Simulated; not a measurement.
# Sb2YIO4, PBE: a self-consistent calculation at fixed positions

Program: an electronic-structure code (development build), plane waves with its own PAW datasets. The cell is a known structure type with other elements put in, then strained and with its atoms displaced. It was generated, and needn't be a real material.

## Input

Lengths are in Å, energies in eV and positions fractional. Keys for the starting density, mixing and convergence are left out.

```yaml
crystal:
  lattice:
    - [3.960423, -0.089915, 0.02798]
    - [-0.089915, 3.835156, -0.103841]
    - [0.06857, -0.25448, 9.371182]
  atoms:
    - { symbol: Sb, position: [0.492444, 0.464564, 0.733619] }
    - { symbol: Sb, position: [0.484597, 0.509661, 0.255483] }
    - { symbol: "Y", position: [0.972907, 0.949407, 0.981797] }
    - { symbol: I, position: [0.008297, 0.012863, 0.492322] }
    - { symbol: O, position: [0.466609, 0.008028, 0.858033] }
    - { symbol: O, position: [0.00797, 0.489536, 0.862501] }
    - { symbol: O, position: [0.489609, 0.030829, 0.150488] }
    - { symbol: O, position: [0.010125, 0.480267, 0.135232] }
kpoints:
  mp_grid: { grid: [5, 5, 2], shift: [0.0, 0.0, 0.0] }
magnetization:
  spin_polarized: false
scf:
  occupations: { method: fermi_dirac }
  lower_state_search: "off"
hamiltonian:
  pseudopotentials: { kind: paw }
  xc: pbe
basis:
  ecutwfc: 420
```

## Result

- Free energy: -26604.4669 eV per cell, -3325.5584 eV per atom (its zero depends on the PAW datasets)
- Energy extrapolated to zero smearing: -26604.4660 eV per cell
- Valence electrons: 82
- k-points at the start of the run: 26
- Spin: not polarised

Electrons near each atom are the smooth valence density's integral over a sphere (radii in Å: Sb 1.40, Y 1.40, I 1.40, O 0.95). The spheres may overlap, only waves up to 11 Å⁻¹ are summed, and the values aren't ionic charges.

| Atom | Electrons |
|---|---|
| Sb 1 | 12.84 |
| Sb 2 | 12.98 |
| Y 3 | 9.08 |
| I 4 | 15.10 |
| O 5 | 5.69 |
| O 6 | 5.72 |
| O 7 | 5.68 |
| O 8 | 5.64 |

Long-wave Fourier components of the smooth valence density, as its integral over the cell times exp(-iG·r), in electrons:

| h k l | d, Å | Re | Im |
|---|---|---|---|
| 0 0 1 | 9.360 | 6.76 | 0.10 |
| 0 0 2 | 4.680 | -6.20 | 1.57 |
| 1 0 0 | 3.957 | -1.76 | -3.00 |
| 0 1 0 | 3.828 | -2.04 | -2.75 |
| 1 0 1 | 3.661 | -3.50 | 1.03 |
| 1 0 -1 | 3.628 | -3.18 | 0.06 |
| 0 1 -1 | 3.612 | -6.37 | 1.49 |
| 0 1 1 | 3.478 | -2.86 | 1.91 |
| 0 0 3 | 3.120 | -17.7 | 1.29 |
| 0 1 -2 | 3.044 | 33.0 | -0.87 |
| 1 0 2 | 3.041 | 34.3 | 5.23 |
| 1 0 -2 | 3.003 | 33.1 | -1.31 |
| 0 1 2 | 2.888 | 28.3 | 5.69 |
| 1 -1 0 | 2.816 | 13.8 | -1.50 |

This state isn't known to be the ground state.
